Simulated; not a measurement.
# Tl2Cs2F6, a composed functional: a self-consistent calculation at fixed positions

Program: an electronic-structure code (development build), plane waves with its own PAW datasets. The cell is a known structure type with other elements put in, then strained and with its atoms displaced. It was generated, and needn't be a real material.

## Input

Lengths are in Å, energies in eV and positions fractional. Keys for the starting density, mixing and convergence are left out.

```yaml
crystal:
  lattice:
    - [0.054112, 4.759743, 4.683543]
    - [4.84312, -0.017553, 4.755208]
    - [4.819029, 4.807318, 0.006537]
  atoms:
    - { symbol: Tl, position: [0.506405, 0.498775, 0.502856] }
    - { symbol: Cs, position: [0.2559, 0.237293, 0.270167] }
    - { symbol: Cs, position: [0.771459, 0.717904, 0.747433] }
    - { symbol: F, position: [0.776952, 0.230717, 0.223669] }
    - { symbol: F, position: [0.220363, 0.764073, 0.234887] }
    - { symbol: F, position: [0.233467, 0.764007, 0.773731] }
    - { symbol: F, position: [0.757652, 0.239039, 0.785297] }
    - { symbol: F, position: [0.237014, 0.222231, 0.770368] }
    - { symbol: F, position: [0.752597, 0.768083, 0.22865] }
    - { symbol: Tl, position: [0.011032, 0.976323, 0.008892] }
kpoints:
  mp_grid: { grid: [4, 3, 3], shift: [0.0, 0.0, 0.0] }
magnetization:
  spin_polarized: false
scf:
  occupations: { method: fermi_dirac }
  lower_state_search: "off"
hamiltonian:
  pseudopotentials: { kind: paw }
  xc: { exchange: rpbe, correlation: pbe }
basis:
  ecutwfc: 420
```

## Result

- Free energy: -39147.0624 eV per cell, -3914.7062 eV per atom (its zero depends on the PAW datasets)
- Energy extrapolated to zero smearing: -39147.0624 eV per cell
- Valence electrons: 86
- k-points at the start of the run: 19
- Spin: not polarised

Electrons near each atom are the smooth valence density's integral over a sphere (radii in Å: Tl 1.40, Cs 1.40, F 0.96). The spheres may overlap, only waves up to 11 Å⁻¹ are summed, and the values aren't ionic charges.

| Atom | Electrons |
|---|---|
| Tl 1 | 11.19 |
| Cs 2 | 6.70 |
| Cs 3 | 6.70 |
| F 4 | 6.66 |
| F 5 | 6.70 |
| F 6 | 6.68 |
| F 7 | 6.66 |
| F 8 | 6.67 |
| F 9 | 6.68 |
| Tl 10 | 11.26 |

Long-wave Fourier components of the smooth valence density, as its integral over the cell times exp(-iG·r), in electrons:

| h k l | d, Å | Re | Im |
|---|---|---|---|
| 0 1 0 | 5.552 | 3.31 | 1.32 |
| 1 1 1 | 5.524 | 5.96 | 0.77 |
| 0 0 1 | 5.514 | 4.86 | -0.42 |
| 1 0 0 | 5.441 | 4.41 | -0.23 |
| 0 1 1 | 4.803 | 21.7 | -1.00 |
| 1 0 1 | 4.792 | 21.7 | -0.09 |
| 1 1 0 | 4.715 | 21.4 | -0.40 |
| 1 1 2 | 3.403 | 12.4 | 0.38 |
| 1 2 1 | 3.393 | 11.5 | 0.65 |
| 0 1 -1 | 3.384 | 11.7 | 2.37 |
| 1 -1 0 | 3.382 | 11.3 | -3.99 |
| 2 1 1 | 3.338 | 11.6 | -3.99 |
| 1 0 -1 | 3.337 | 11.5 | 1.18 |
| 1 2 2 | 2.906 | -1.65 | 0.88 |

This state isn't known to be the ground state.
